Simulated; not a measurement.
# YIr2Sb2, r2SCAN: a self-consistent calculation at fixed positions

Program: an electronic-structure code (development build), plane waves with its own PAW datasets. The cell is a known structure type with other elements put in, at an estimated volume. It was generated, and needn't be a real material.

## Input

Lengths are in Å, energies in eV and positions fractional. Keys for the starting density, mixing and convergence are left out.

```yaml
crystal:
  lattice:
    - [0.0, 4.478605, 0.0]
    - [4.478605, 0.0, 0.0]
    - [2.239303, 2.239303, -5.476616]
  atoms:
    - { symbol: "Y", position: [0.0, 0.0, 0.0] }
    - { symbol: Ir, position: [0.75, 0.25, 0.5] }
    - { symbol: Ir, position: [0.25, 0.75, 0.5] }
    - { symbol: Sb, position: [0.375, 0.375, 0.25] }
    - { symbol: Sb, position: [0.625, 0.625, 0.75] }
kpoints:
  mp_grid: { grid: [4, 4, 4], shift: [0.0, 0.0, 0.5] }
magnetization:
  spin_polarized: false
scf:
  occupations: { method: cold, width: 0.0622 }
  lower_state_search: "off"
hamiltonian:
  pseudopotentials: { kind: paw }
  xc: r2scan
basis:
  ecutwfc: 500
```

## Result

- Free energy: -40757.1034 eV per cell, -8151.4207 eV per atom (its zero depends on the PAW datasets)
- Energy extrapolated to zero smearing: -40757.1044 eV per cell
- Valence electrons: 75
- k-points at the start of the run: 11
- Spin: not polarised

Electrons near each atom are the smooth valence density's integral over a sphere (radii in Å: Y 1.40, Ir 1.40, Sb 1.40). The spheres may overlap, only waves up to 11 Å⁻¹ are summed, and the values aren't ionic charges.

| Atom | Electrons |
|---|---|
| Y 1 | 8.67 |
| Ir 2 | 16.04 |
| Ir 3 | 16.04 |
| Sb 4 | 13.39 |
| Sb 5 | 13.39 |

Long-wave Fourier components of the smooth valence density, as its integral over the cell times exp(-iG·r), in electrons:

| h k l | d, Å | Re | Im |
|---|---|---|---|
| 0 0 1 | 5.477 | -20.4 | 0.00 |
| 0 1 0 | 4.146 | -8.60 | 0.00 |
| 0 1 1 | 4.146 | -8.60 | 0.00 |
| 1 0 0 | 4.146 | -8.60 | 0.00 |
| 1 0 1 | 4.146 | -8.60 | 0.00 |
| 1 -1 0 | 3.167 | 2.77 | 0.00 |
| 1 1 1 | 3.167 | 2.77 | 0.00 |
| 0 1 2 | 2.830 | 16.7 | 0.00 |
| 0 1 -1 | 2.830 | 16.7 | 0.00 |
| 1 0 2 | 2.830 | 16.7 | 0.00 |
| 1 0 -1 | 2.830 | 16.7 | 0.00 |
| 1 -1 -1 | 2.741 | 22.8 | 0.00 |
| 1 1 0 | 2.741 | 22.8 | 0.00 |
| 1 1 2 | 2.741 | 22.8 | 0.00 |

This state isn't known to be the ground state.
